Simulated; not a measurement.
# PrTlGe3, PBE: a self-consistent calculation at fixed positions

Program: an electronic-structure code (development build), plane waves with its own PAW datasets. The cell is a known structure type with other elements put in, then strained and with its atoms displaced. It was generated, and needn't be a real material.

## Input

Lengths are in Å, energies in eV and positions fractional. Keys for the starting density, mixing and convergence are left out.

```yaml
crystal:
  lattice:
    - [-0.057144, 4.462979, 0.035534]
    - [4.536598, -0.057144, -0.254162]
    - [2.556403, 2.158643, -5.696711]
  atoms:
    - { symbol: Pr, position: [0.130347, 0.141213, 0.710199] }
    - { symbol: Tl, position: [0.503397, 0.44091, 0.979014] }
    - { symbol: Ge, position: [0.932427, 0.454743, 0.16651] }
    - { symbol: Ge, position: [0.38411, 0.9075, 0.205471] }
    - { symbol: Ge, position: [0.745587, 0.746437, 0.515331] }
kpoints:
  mp_grid: { grid: [4, 5, 3], shift: [0.0, 0.0, 0.0] }
magnetization:
  spin_polarized: false
scf:
  occupations: { method: methfessel_paxton, width: 0.0697 }
  lower_state_search: "off"
hamiltonian:
  pseudopotentials: { kind: paw }
  xc: pbe
basis:
  ecutwfc: 420
```

## Result

- Free energy: -31260.3139 eV per cell, -6252.0628 eV per atom (its zero depends on the PAW datasets)
- Energy extrapolated to zero smearing: -31260.3128 eV per cell
- Valence electrons: 68
- k-points at the start of the run: 31
- Spin: not polarised

Electrons near each atom are the smooth valence density's integral over a sphere (radii in Å: Pr 1.40, Tl 1.40, Ge 1.40). The spheres may overlap, only waves up to 11 Å⁻¹ are summed, and the values aren't ionic charges.

| Atom | Electrons |
|---|---|
| Pr 1 | 10.39 |
| Tl 2 | 11.89 |
| Ge 3 | 12.97 |
| Ge 4 | 13.18 |
| Ge 5 | 12.85 |

Long-wave Fourier components of the smooth valence density, as its integral over the cell times exp(-iG·r), in electrons:

| h k l | d, Å | Re | Im |
|---|---|---|---|
| 0 0 1 | 5.561 | 5.33 | -10.4 |
| 0 1 1 | 4.356 | -3.66 | -8.82 |
| 1 0 0 | 4.161 | -2.05 | 2.80 |
| 1 0 1 | 4.121 | -5.84 | -6.10 |
| 0 1 0 | 4.028 | -5.03 | 4.94 |
| 1 -1 0 | 3.212 | 3.06 | -5.25 |
| 1 1 1 | 3.136 | 2.85 | 6.70 |
| 0 1 2 | 3.037 | -11.0 | 8.24 |
| 1 -1 -1 | 2.896 | -9.41 | -27.7 |
| 1 0 -1 | 2.871 | -4.86 | -10.0 |
| 1 0 2 | 2.832 | -7.86 | 8.96 |
| 1 1 2 | 2.815 | -10.2 | 27.8 |
| 0 0 2 | 2.780 | -1.60 | -15.4 |
| 0 1 -1 | 2.719 | -14.0 | -12.6 |

This state isn't known to be the ground state.
